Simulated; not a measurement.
# Pb4Cr2O10, r2SCAN: a self-consistent calculation at fixed positions

Program: an electronic-structure code (development build), plane waves with its own PAW datasets. The cell matches entry 9000199 of the Crystallography Open Database, at 0.977 times its volume per atom.

## Input

Lengths are in Å, energies in eV and positions fractional. Keys for the starting density, mixing and convergence are left out.

```yaml
crystal:
  lattice:
    - [6.94692194, 2.8157833, 0.0]
    - [6.94692194, -2.8157833, 0.0]
    - [3.01776552, 0.0, -6.40727397]
  atoms:
    - { symbol: Pb, position: [0.4794, 0.4794, 0.7672] }
    - { symbol: Pb, position: [0.5206, 0.5206, 0.2328] }
    - { symbol: Pb, position: [0.8569, 0.8569, 0.613] }
    - { symbol: Pb, position: [0.1431, 0.1431, 0.387] }
    - { symbol: Cr, position: [0.1693, 0.1693, 0.8407] }
    - { symbol: Cr, position: [0.8307, 0.8307, 0.1593] }
    - { symbol: O, position: [0.093, 0.093, 0.1016] }
    - { symbol: O, position: [0.907, 0.907, 0.8984] }
    - { symbol: O, position: [0.2989, 0.2989, 0.7995] }
    - { symbol: O, position: [0.7011, 0.7011, 0.2005] }
    - { symbol: O, position: [0.3793, 0.9103, 0.7338] }
    - { symbol: O, position: [0.0897, 0.6207, 0.2662] }
    - { symbol: O, position: [0.6207, 0.0897, 0.2662] }
    - { symbol: O, position: [0.9103, 0.3793, 0.7338] }
    - { symbol: O, position: [0.7413, 0.2587, 0.5] }
    - { symbol: O, position: [0.2587, 0.7413, 0.5] }
kpoints:
  mp_grid: { grid: [4, 4, 3], shift: [0.5, 0.5, 0.0] }
magnetization:
  spin_polarized: false
scf:
  occupations: { method: fermi_dirac }
  lower_state_search: "off"
hamiltonian:
  pseudopotentials: { kind: paw }
  xc: r2scan
basis:
  ecutwfc: 500
```

## Result

- Free energy: -60135.1570 eV per cell, -3758.4473 eV per atom (its zero depends on the PAW datasets)
- Energy extrapolated to zero smearing: -60135.1568 eV per cell
- Valence electrons: 144
- k-points at the start of the run: 16
- Spin: not polarised

Electrons near each atom are the smooth valence density's integral over a sphere (radii in Å: Pb 1.40, Cr 1.40, O 0.95). The spheres may overlap, only waves up to 11 Å⁻¹ are summed, and the values aren't ionic charges.

| Atom | Electrons |
|---|---|
| Pb 1 | 11.91 |
| Pb 2 | 11.91 |
| Pb 3 | 11.85 |
| Pb 4 | 11.85 |
| Cr 5 | 16.61 |
| Cr 6 | 16.61 |
| O 7 | 5.68 |
| O 8 | 5.68 |
| O 9 | 5.68 |
| O 10 | 5.68 |
| O 11 | 5.71 |
| O 12 | 5.71 |
| O 13 | 5.71 |
| O 14 | 5.71 |
| O 15 | 5.71 |
| O 16 | 5.71 |

Long-wave Fourier components of the smooth valence density, as its integral over the cell times exp(-iG·r), in electrons:

| h k l | d, Å | Re | Im |
|---|---|---|---|
| 0 0 1 | 6.407 | -2.98 | 0.00 |
| 1 1 0 | 6.285 | 5.30 | 0.00 |
| 1 1 1 | 5.922 | -4.23 | 0.00 |
| 0 1 0 | 5.139 | 9.86 | 0.00 |
| 1 0 0 | 5.139 | 9.86 | 0.00 |
| 0 1 1 | 4.401 | 17.1 | 0.00 |
| 1 0 1 | 4.401 | 17.1 | 0.00 |
| 1 1 -1 | 3.757 | -16.7 | 0.00 |
| 0 1 -1 | 3.706 | -14.4 | 0.00 |
| 1 0 -1 | 3.706 | -14.4 | 0.00 |
| 1 1 2 | 3.526 | 25.4 | 0.00 |
| 1 2 1 | 3.511 | -8.78 | 0.00 |
| 2 1 1 | 3.511 | -8.78 | 0.00 |
| 2 2 1 | 3.465 | -27.2 | 0.00 |

This state isn't known to be the ground state.
